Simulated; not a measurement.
# In2Ag2Br2F2, r2SCAN: a self-consistent calculation at fixed positions

Program: an electronic-structure code (development build), plane waves with its own PAW datasets. The cell is a known structure type with other elements put in, at an estimated volume. It was generated, and needn't be a real material.

## Input

Lengths are in Å, energies in eV and positions fractional. Keys for the starting density, mixing and convergence are left out.

```yaml
crystal:
  lattice:
    - [3.911052, 0.0, 0.0]
    - [0.0, 3.911052, 0.0]
    - [0.0, 0.0, 10.875494]
  atoms:
    - { symbol: In, position: [0.25, 0.25, 0.8912] }
    - { symbol: In, position: [0.75, 0.75, 0.1088] }
    - { symbol: Ag, position: [0.25, 0.25, 0.3447] }
    - { symbol: Ag, position: [0.75, 0.75, 0.6553] }
    - { symbol: Br, position: [0.25, 0.25, 0.596] }
    - { symbol: Br, position: [0.75, 0.75, 0.404] }
    - { symbol: F, position: [0.75, 0.25, 0.0] }
    - { symbol: F, position: [0.25, 0.75, 0.0] }
kpoints:
  mp_grid: { grid: [5, 5, 2], shift: [0.5, 0.5, 0.0] }
magnetization:
  spin_polarized: false
scf:
  occupations: { method: fermi_dirac, width: 0.0255 }
  lower_state_search: "off"
hamiltonian:
  pseudopotentials: { kind: paw }
  xc: r2scan
basis:
  ecutwfc: 500
```

## Result

- Free energy: -33637.9388 eV per cell, -4204.7423 eV per atom (its zero depends on the PAW datasets)
- Energy extrapolated to zero smearing: -33637.9388 eV per cell
- Valence electrons: 92
- k-points at the start of the run: 12
- Spin: not polarised

Electrons near each atom are the smooth valence density's integral over a sphere (radii in Å: In 1.40, Ag 1.40, Br 1.40, F 0.96). The spheres may overlap, only waves up to 11 Å⁻¹ are summed, and the values aren't ionic charges.

| Atom | Electrons |
|---|---|
| In 1 | 11.39 |
| In 2 | 11.39 |
| Ag 3 | 17.89 |
| Ag 4 | 17.89 |
| Br 5 | 6.17 |
| Br 6 | 6.17 |
| F 7 | 6.78 |
| F 8 | 6.78 |

Long-wave Fourier components of the smooth valence density, as its integral over the cell times exp(-iG·r), in electrons:

| h k l | d, Å | Re | Im |
|---|---|---|---|
| 0 0 1 | 10.876 | 1.43 | 0.00 |
| 0 0 2 | 5.438 | 8.66 | 0.00 |
| 0 1 1 | 3.680 | -8.02 | 0.00 |
| 0 1 -1 | 3.680 | 8.02 | 0.00 |
| 1 0 1 | 3.680 | -8.02 | 0.00 |
| 1 0 -1 | 3.680 | 8.02 | 0.00 |
| 0 0 3 | 3.625 | 33.2 | 0.00 |
| 0 1 2 | 3.175 | 34.1 | 0.00 |
| 0 1 -2 | 3.175 | -34.1 | 0.00 |
| 1 0 2 | 3.175 | 34.1 | 0.00 |
| 1 0 -2 | 3.175 | -34.1 | 0.00 |
| 1 1 0 | 2.765 | -32.3 | 0.00 |
| 1 -1 0 | 2.765 | 32.3 | 0.00 |
| 0 0 4 | 2.719 | -22.9 | 0.00 |

This state isn't known to be the ground state.
